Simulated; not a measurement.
# Pr3TlGe2Mg3, PBE: a self-consistent calculation at fixed positions

Program: an electronic-structure code (development build), plane waves with its own PAW datasets. The cell is a crystal's, with a point defect. It was generated, and needn't be a real material.

## Input

Lengths are in Å, energies in eV and positions fractional. Keys for the starting density, mixing and convergence are left out.

```yaml
crystal:
  lattice:
    - [3.799907, 6.444491, 0.041841]
    - [-3.787272, 6.437196, 0.075838]
    - [-0.020596, 0.041161, 4.418043]
  atoms:
    - { symbol: Pr, position: [0.426795, 0.561234, 0.971783] }
    - { symbol: Pr, position: [0.550969, 0.994008, 0.977017] }
    - { symbol: Pr, position: [0.958476, 0.406618, 0.992998] }
    - { symbol: Tl, position: [0.973682, 0.037219, 0.998721] }
    - { symbol: Ge, position: [0.359833, 0.29918, 0.526553] }
    - { symbol: Ge, position: [0.672551, 0.65848, 0.551078] }
    - { symbol: Mg, position: [0.761297, 0.246325, 0.514942] }
    - { symbol: Mg, position: [0.23653, 0.048992, 0.499209] }
    - { symbol: Mg, position: [0.985057, 0.778466, 0.455321] }
kpoints:
  mp_grid: { grid: [3, 3, 4], shift: [0.5, 0.0, 0.0] }
magnetization:
  spin_polarized: false
scf:
  occupations: { method: methfessel_paxton, width: 0.0472 }
  lower_state_search: "off"
hamiltonian:
  pseudopotentials: { kind: paw }
  xc: pbe
basis:
  ecutwfc: 420
```

## Result

- Free energy: -46608.9563 eV per cell, -5178.7729 eV per atom (its zero depends on the PAW datasets)
- Energy extrapolated to zero smearing: -46608.9561 eV per cell
- Valence electrons: 110
- k-points at the start of the run: 19
- Spin: not polarised

Electrons near each atom are the smooth valence density's integral over a sphere (radii in Å: Pr 1.40, Tl 1.40, Ge 1.40, Mg 1.40). The spheres may overlap, only waves up to 11 Å⁻¹ are summed, and the values aren't ionic charges.

| Atom | Electrons |
|---|---|
| Pr 1 | 10.42 |
| Pr 2 | 10.47 |
| Pr 3 | 10.56 |
| Tl 4 | 11.65 |
| Ge 5 | 13.04 |
| Ge 6 | 13.04 |
| Mg 7 | 9.15 |
| Mg 8 | 9.12 |
| Mg 9 | 8.91 |

Long-wave Fourier components of the smooth valence density, as its integral over the cell times exp(-iG·r), in electrons:

| h k l | d, Å | Re | Im |
|---|---|---|---|
| 1 0 0 | 6.543 | -1.98 | 5.56 |
| 0 1 0 | 6.531 | 2.45 | -8.53 |
| 1 1 0 | 6.440 | -0.83 | -5.66 |
| 0 0 1 | 4.417 | -12.2 | 7.32 |
| 1 -1 0 | 3.793 | 17.4 | -5.23 |
| 2 1 0 | 3.740 | 20.0 | 1.42 |
| 1 2 0 | 3.733 | 4.73 | -0.14 |
| 0 1 1 | 3.689 | 4.07 | -1.90 |
| 1 1 1 | 3.675 | 11.5 | -4.93 |
| 1 0 1 | 3.664 | 3.09 | -5.76 |
| 1 0 -1 | 3.659 | 7.21 | 7.43 |
| 0 1 -1 | 3.630 | 1.32 | 4.42 |
| 1 1 -1 | 3.612 | 4.50 | -0.96 |
| 2 0 0 | 3.272 | 6.43 | 9.65 |

This state isn't known to be the ground state.
